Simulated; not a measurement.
# O15Se8, r2SCAN: a self-consistent calculation at fixed positions

Program: an electronic-structure code (development build), plane waves with its own PAW datasets. The cell is a crystal's, with a point defect. It was generated, and needn't be a real material.

## Input

Lengths are in Å, energies in eV and positions fractional. Keys for the starting density, mixing and convergence are left out.

```yaml
crystal:
  lattice:
    - [5.092418, -0.030691, 0.073492]
    - [-0.054099, 9.01278, -0.01121]
    - [0.109117, -0.009442, 7.595223]
  atoms:
    - { symbol: O, position: [0.264529, 0.084412, 0.827424] }
    - { symbol: O, position: [0.756326, 0.415778, 0.350277] }
    - { symbol: O, position: [0.728319, 0.918656, 0.333003] }
    - { symbol: O, position: [0.77542, 0.064676, 0.847439] }
    - { symbol: O, position: [0.744431, 0.573529, 0.852271] }
    - { symbol: O, position: [0.247738, 0.42601, 0.348616] }
    - { symbol: O, position: [0.232921, 0.91428, 0.341197] }
    - { symbol: O, position: [0.497716, 0.309175, 0.95616] }
    - { symbol: O, position: [0.491962, 0.812913, 0.954591] }
    - { symbol: O, position: [0.494876, 0.188254, 0.463812] }
    - { symbol: O, position: [0.495563, 0.690092, 0.452084] }
    - { symbol: O, position: [0.990704, 0.374851, 0.671035] }
    - { symbol: O, position: [0.99336, 0.871984, 0.686608] }
    - { symbol: O, position: [0.997213, 0.130126, 0.174374] }
    - { symbol: O, position: [0.013597, 0.630641, 0.172142] }
    - { symbol: Se, position: [0.496703, 0.124661, 0.996985] }
    - { symbol: Se, position: [0.495349, 0.622043, 0.98959] }
    - { symbol: Se, position: [0.505837, 0.390592, 0.499783] }
    - { symbol: Se, position: [0.496289, 0.862704, 0.498967] }
    - { symbol: Se, position: [0.997688, 0.069846, 0.375857] }
    - { symbol: Se, position: [0.991385, 0.571967, 0.382321] }
    - { symbol: Se, position: [0.994998, 0.437757, 0.869791] }
    - { symbol: Se, position: [0.005411, 0.945788, 0.873423] }
kpoints:
  mp_grid: { grid: [4, 2, 3], shift: [0.0, 0.5, 0.0] }
magnetization:
  spin_polarized: false
scf:
  occupations: { method: gaussian, width: 0.0311 }
  lower_state_search: "off"
hamiltonian:
  pseudopotentials: { kind: paw }
  xc: r2scan
basis:
  ecutwfc: 500
```

## Result

- Free energy: -52326.9253 eV per cell, -2275.0837 eV per atom (its zero depends on the PAW datasets)
- Energy extrapolated to zero smearing: -52326.9253 eV per cell
- Valence electrons: 218
- k-points at the start of the run: 12
- Spin: not polarised

Electrons near each atom are the smooth valence density's integral over a sphere (radii in Å: O 0.95, Se 1.40). The spheres may overlap, only waves up to 11 Å⁻¹ are summed, and the values aren't ionic charges.

| Atom | Electrons |
|---|---|
| O 1 | 5.75 |
| O 2 | 5.82 |
| O 3 | 5.71 |
| O 4 | 5.94 |
| O 5 | 5.88 |
| O 6 | 5.72 |
| O 7 | 5.68 |
| O 8 | 5.69 |
| O 9 | 5.63 |
| O 10 | 5.55 |
| O 11 | 5.85 |
| O 12 | 5.79 |
| O 13 | 5.89 |
| O 14 | 5.78 |
| O 15 | 5.69 |
| Se 16 | 15.92 |
| Se 17 | 15.89 |
| Se 18 | 16.05 |
| Se 19 | 16.44 |
| Se 20 | 15.93 |
| Se 21 | 15.87 |
| Se 22 | 16.04 |
| Se 23 | 17.26 |

Long-wave Fourier components of the smooth valence density, as its integral over the cell times exp(-iG·r), in electrons:

| h k l | d, Å | Re | Im |
|---|---|---|---|
| 0 1 0 | 9.012 | 3.52 | -1.12 |
| 0 0 1 | 7.593 | -3.82 | -2.31 |
| 0 1 -1 | 5.813 | 2.32 | -6.37 |
| 0 1 1 | 5.800 | 8.29 | 0.45 |
| 1 0 0 | 5.091 | 0.24 | 5.13 |
| 0 2 0 | 4.506 | 40.2 | 2.24 |
| 1 -1 0 | 4.455 | 3.19 | -3.44 |
| 1 1 0 | 4.410 | 0.77 | -7.79 |
| 1 0 1 | 4.286 | -4.17 | 1.83 |
| 1 0 -1 | 4.173 | 3.44 | 1.87 |
| 1 -1 1 | 3.888 | 5.96 | 0.46 |
| 0 2 -1 | 3.879 | 21.6 | -36.1 |
| 0 2 1 | 3.871 | -20.5 | -32.8 |
| 1 1 1 | 3.853 | 3.36 | -2.02 |

This state isn't known to be the ground state.
